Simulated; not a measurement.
# Ge8Nd4Li4, r2SCAN: a self-consistent calculation at fixed positions

Program: an electronic-structure code (development build), plane waves with its own PAW datasets. The cell matches entry 4327895 of the Crystallography Open Database, at 1.036 times its volume per atom.

## Input

Lengths are in Å, energies in eV and positions fractional. Keys for the starting density, mixing and convergence are left out.

```yaml
crystal:
  lattice:
    - [7.86533194, 0.0, 0.0]
    - [0.0, 3.98285515, 0.0]
    - [0.0, 0.0, 10.77043525]
  atoms:
    - { symbol: Ge, position: [0.22432, 0.25, 0.06731] }
    - { symbol: Ge, position: [0.27568, 0.75, 0.56731] }
    - { symbol: Ge, position: [0.72432, 0.25, 0.43269] }
    - { symbol: Ge, position: [0.77568, 0.75, 0.93269] }
    - { symbol: Ge, position: [0.15469, 0.25, 0.68377] }
    - { symbol: Ge, position: [0.34531, 0.75, 0.18377] }
    - { symbol: Ge, position: [0.65469, 0.25, 0.81623] }
    - { symbol: Ge, position: [0.84531, 0.75, 0.31623] }
    - { symbol: Nd, position: [0.14027, 0.25, 0.36507] }
    - { symbol: Nd, position: [0.35973, 0.75, 0.86507] }
    - { symbol: Nd, position: [0.64027, 0.25, 0.13493] }
    - { symbol: Nd, position: [0.85973, 0.75, 0.63493] }
    - { symbol: Li, position: [0.4918, 0.25, 0.6097] }
    - { symbol: Li, position: [0.0082, 0.75, 0.1097] }
    - { symbol: Li, position: [0.9918, 0.25, 0.8903] }
    - { symbol: Li, position: [0.5082, 0.75, 0.3903] }
kpoints:
  mp_grid: { grid: [3, 5, 2], shift: [0.0, 0.5, 0.0] }
magnetization:
  spin_polarized: false
scf:
  occupations: { method: fermi_dirac }
  lower_state_search: standard
hamiltonian:
  pseudopotentials: { kind: paw }
  xc: r2scan
basis:
  ecutwfc: 500
```

## Result

- Free energy: -64625.1803 eV per cell, -4039.0738 eV per atom (its zero depends on the PAW datasets)
- Energy extrapolated to zero smearing: -64624.4583 eV per cell
- Valence electrons: 180
- k-points at the start of the run: 12
- Spin: not polarised

Electrons near each atom are the smooth valence density's integral over a sphere (radii in Å: Ge 1.40, Nd 1.40, Li 1.40). The spheres may overlap, only waves up to 11 Å⁻¹ are summed, and the values aren't ionic charges.

| Atom | Electrons |
|---|---|
| Ge 1 | 13.07 |
| Ge 2 | 13.07 |
| Ge 3 | 13.07 |
| Ge 4 | 13.07 |
| Ge 5 | 13.08 |
| Ge 6 | 13.08 |
| Ge 7 | 13.08 |
| Ge 8 | 13.08 |
| Nd 9 | 11.50 |
| Nd 10 | 11.50 |
| Nd 11 | 11.50 |
| Nd 12 | 11.50 |
| Li 13 | 2.85 |
| Li 14 | 2.85 |
| Li 15 | 2.85 |
| Li 16 | 2.85 |

Long-wave Fourier components of the smooth valence density, as its integral over the cell times exp(-iG·r), in electrons:

| h k l | d, Å | Re | Im |
|---|---|---|---|
| 1 0 1 | 6.352 | -15.5 | 0.00 |
| 1 0 -1 | 6.352 | -15.5 | 0.00 |
| 0 0 2 | 5.385 | -3.96 | 0.00 |
| 1 0 2 | 4.444 | -34.0 | 0.00 |
| 1 0 -2 | 4.444 | 34.0 | 0.00 |
| 2 0 0 | 3.933 | -56.1 | 0.00 |
| 0 1 1 | 3.736 | 2.84 | 0.00 |
| 0 1 -1 | 3.736 | -2.84 | 0.00 |
| 2 0 1 | 3.694 | 6.29 | 0.00 |
| 2 0 -1 | 3.694 | -6.29 | 0.00 |
| 1 1 1 | 3.374 | -8.22 | 0.00 |
| 1 1 -1 | 3.374 | -8.22 | 0.00 |
| 1 -1 1 | 3.374 | 8.22 | 0.00 |
| 1 -1 -1 | 3.374 | 8.22 | 0.00 |

This state isn't known to be the ground state.
